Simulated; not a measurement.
# Pd3Cm, a composed functional: a self-consistent calculation at fixed positions

Program: an electronic-structure code (development build), plane waves with its own PAW datasets. The cell is strained, with displaced atoms. It was generated, and needn't be a real material.

## Input

Lengths are in Å, energies in eV and positions fractional. Keys for the starting density, mixing and convergence are left out.

```yaml
crystal:
  lattice:
    - [4.19652, -0.025767, -0.010737]
    - [-0.025767, 4.228082, 0.012434]
    - [-0.010737, 0.012434, 4.195991]
  atoms:
    - { symbol: Pd, position: [0.975831, 0.487386, 0.489212], spin: 1.0 }
    - { symbol: Pd, position: [0.568257, 0.953563, 0.527162], spin: 1.0 }
    - { symbol: Pd, position: [0.53662, 0.504986, 0.987912], spin: 1.0 }
    - { symbol: Cm, position: [0.016196, 0.00135, 0.012093], spin: 7.0 }
kpoints:
  mp_grid: { grid: [4, 4, 4], shift: [0, 0, 0] }
magnetization:
  spin_polarized: true
scf:
  occupations: { method: fermi_dirac, width: 0.0177 }
hamiltonian:
  pseudopotentials: { kind: paw }
  xc:
    exchange: hjs_pbesol
    correlation: pbesol
    exx: { coeff: 0.187, omega: 0.233 }
basis:
  ecutwfc: 420
```

## Result

- Free energy: -36799.1556 eV per cell, -9199.7889 eV per atom (its zero depends on the PAW datasets)
- Energy extrapolated to zero smearing: -36799.1552 eV per cell
- Valence electrons: 72
- k-points at the start of the run: 36
- Spin: collinear
- Total spin moment of the cell: about 7.1 μB

Electrons near each atom are the smooth valence density's integral over a sphere (radii in Å: Pd 1.40, Cm 1.40). The spheres may overlap, only waves up to 11 Å⁻¹ are summed, and the values aren't ionic charges. The spin moments are the program's own, from other spheres that don't overlap.

| Atom | Electrons | Spin moment, μB |
|---|---|---|
| Pd 1 | 17.35 | 0.00 |
| Pd 2 | 17.38 | 0.00 |
| Pd 3 | 17.33 | 0.00 |
| Cm 4 | 15.43 | 6.72 |

Long-wave Fourier components of the smooth valence density, as its integral over the cell times exp(-iG·r), in electrons:

| h k l | d, Å | Re | Im |
|---|---|---|---|
| 0 1 0 | 4.228 | -2.33 | 3.33 |
| 1 0 0 | 4.196 | -0.33 | 10.1 |
| 0 0 1 | 4.196 | -1.62 | 1.59 |
| 1 -1 0 | 2.997 | 0.54 | 3.69 |
| 0 1 1 | 2.987 | -2.20 | -0.98 |
| 1 0 -1 | 2.975 | -1.94 | -0.67 |
| 0 1 -1 | 2.970 | -0.87 | -3.16 |
| 1 1 0 | 2.960 | -2.16 | -5.05 |
| 1 0 1 | 2.960 | -3.89 | -8.92 |
| 1 -1 -1 | 2.448 | 34.6 | -7.74 |
| 1 -1 1 | 2.430 | 32.2 | -8.53 |
| 1 1 1 | 2.420 | 34.7 | -3.24 |
| 1 1 -1 | 2.418 | 35.2 | -1.57 |
| 0 2 0 | 2.114 | 28.7 | 5.11 |

This state isn't known to be the ground state. An open f shell has many self-consistent states, and a run often ends in a higher one.
